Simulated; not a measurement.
# Co3Ta, a composed functional: a self-consistent calculation at fixed positions

Program: an electronic-structure code (development build), plane waves with its own PAW datasets. The cell is a known structure type with other elements put in, then strained and with its atoms displaced. It was generated, and needn't be a real material.

## Input

Lengths are in Å, energies in eV and positions fractional. Keys for the starting density, mixing and convergence are left out.

```yaml
crystal:
  lattice:
    - [3.817671, -0.052637, -0.068595]
    - [-0.052637, 3.781862, 0.017719]
    - [-0.068595, 0.017719, 3.743026]
  atoms:
    - { symbol: Co, position: [0.030371, 0.490022, 0.539356] }
    - { symbol: Co, position: [0.490936, 0.926742, 0.45257] }
    - { symbol: Co, position: [0.531751, 0.480735, 0.01685] }
    - { symbol: Ta, position: [0.025172, 0.974784, 0.959413] }
kpoints:
  mp_grid: { grid: [5, 5, 5], shift: [0.0, 0.0, 0.0] }
magnetization:
  spin_polarized: false
scf:
  occupations: { method: fermi_dirac }
  lower_state_search: "off"
hamiltonian:
  pseudopotentials: { kind: paw }
  xc: { exchange: r2scan, correlation: pbesol }
basis:
  ecutwfc: 500
```

## Result

- Free energy: -25362.6041 eV per cell, -6340.6510 eV per atom (its zero depends on the PAW datasets)
- Energy extrapolated to zero smearing: -25362.5317 eV per cell
- Valence electrons: 64
- k-points at the start of the run: 63
- Spin: not polarised

Electrons near each atom are the smooth valence density's integral over a sphere (radii in Å: Co 1.39, Ta 1.40). The spheres may overlap, only waves up to 11 Å⁻¹ are summed, and the values aren't ionic charges.

| Atom | Electrons |
|---|---|
| Co 1 | 16.96 |
| Co 2 | 16.91 |
| Co 3 | 16.86 |
| Ta 4 | 11.27 |

Long-wave Fourier components of the smooth valence density, as its integral over the cell times exp(-iG·r), in electrons:

| h k l | d, Å | Re | Im |
|---|---|---|---|
| 1 0 0 | 3.815 | -5.79 | -2.00 |
| 0 1 0 | 3.781 | -7.19 | 4.96 |
| 0 0 1 | 3.741 | -5.08 | -0.06 |
| 1 -1 0 | 2.723 | -5.79 | 2.09 |
| 1 0 -1 | 2.720 | -6.98 | -4.78 |
| 0 1 1 | 2.671 | -3.65 | -8.27 |
| 1 1 0 | 2.649 | -4.62 | -5.25 |
| 0 1 -1 | 2.648 | -6.37 | -1.44 |
| 1 0 1 | 2.624 | -5.34 | 13.2 |
| 1 -1 -1 | 2.236 | 32.2 | -11.3 |
| 1 1 -1 | 2.182 | 34.3 | 2.71 |
| 1 -1 1 | 2.169 | 32.4 | -10.4 |
| 1 1 1 | 2.143 | 30.0 | 2.76 |
| 2 0 0 | 1.907 | 29.0 | -6.89 |

This state isn't known to be the ground state.
